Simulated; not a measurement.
# As2Li2O6, PBE: a self-consistent calculation at fixed positions

Program: an electronic-structure code (development build), plane waves with its own PAW datasets. The cell is disordered. It was generated, and needn't be a real material.

## Input

Lengths are in Å, energies in eV and positions fractional. Keys for the starting density, mixing and convergence are left out.

```yaml
crystal:
  lattice:
    - [4.190063, 0.398061, 0.434547]
    - [0.016685, 4.158606, 1.262615]
    - [-0.765659, 0.264692, 5.984227]
  atoms:
    - { symbol: As, position: [0.406143, 0.978128, 0.929757] }
    - { symbol: As, position: [0.713851, 0.771881, 0.32863] }
    - { symbol: Li, position: [0.214279, 0.604046, 0.70635] }
    - { symbol: Li, position: [0.765656, 0.150866, 0.577028] }
    - { symbol: O, position: [0.213893, 0.751423, 0.268321] }
    - { symbol: O, position: [0.046126, 0.211871, 0.171344] }
    - { symbol: O, position: [0.900068, 0.043239, 0.958504] }
    - { symbol: O, position: [0.416878, 0.414437, 0.186523] }
    - { symbol: O, position: [0.714609, 0.63171, 0.810826] }
    - { symbol: O, position: [0.241826, 0.302073, 0.46842] }
kpoints:
  mp_grid: { grid: [4, 5, 3], shift: [0.5, 0.5, 0.0] }
magnetization:
  spin_polarized: false
scf:
  occupations: { method: fermi_dirac, width: 0.013 }
  lower_state_search: "off"
hamiltonian:
  pseudopotentials: { kind: paw }
  xc: pbe
basis:
  ecutwfc: 420
```

## Result

- Free energy: -13507.8539 eV per cell, -1350.7854 eV per atom (its zero depends on the PAW datasets)
- Energy extrapolated to zero smearing: -13507.8526 eV per cell
- Valence electrons: 72
- k-points at the start of the run: 30
- Spin: not polarised

Electrons near each atom are the smooth valence density's integral over a sphere (radii in Å: As 1.40, Li 1.40, O 0.95). The spheres may overlap, only waves up to 11 Å⁻¹ are summed, and the values aren't ionic charges.

| Atom | Electrons |
|---|---|
| As 1 | 13.97 |
| As 2 | 13.80 |
| Li 3 | 2.81 |
| Li 4 | 2.95 |
| O 5 | 5.52 |
| O 6 | 5.32 |
| O 7 | 5.50 |
| O 8 | 5.38 |
| O 9 | 5.45 |
| O 10 | 5.44 |

Long-wave Fourier components of the smooth valence density, as the integral over the cell of the density times exp(-iG·r), in electrons:

| h k l | d, Å | Re | Im |
|---|---|---|---|
| 0 0 1 | 5.690 | 8.83 | -12.2 |
| 1 0 0 | 4.190 | -6.95 | -0.86 |
| 0 1 0 | 4.064 | 9.32 | 7.81 |
| 0 1 1 | 4.000 | 16.0 | 1.79 |
| 1 0 -1 | 3.483 | -2.69 | -1.03 |
| 1 0 1 | 3.275 | -4.68 | -5.77 |
| 1 1 0 | 3.142 | -11.9 | -5.67 |
| 1 1 1 | 3.033 | 7.57 | -8.03 |
| 0 1 -1 | 2.883 | 7.94 | -4.50 |
| 0 0 2 | 2.845 | -4.40 | 14.1 |
| 0 1 2 | 2.814 | -2.13 | -3.78 |
| 1 -1 -1 | 2.771 | -13.7 | 7.32 |
| 1 -1 0 | 2.735 | 9.67 | 6.49 |
| 1 1 -1 | 2.534 | -0.01 | -8.04 |

This state isn't known to be the ground state.
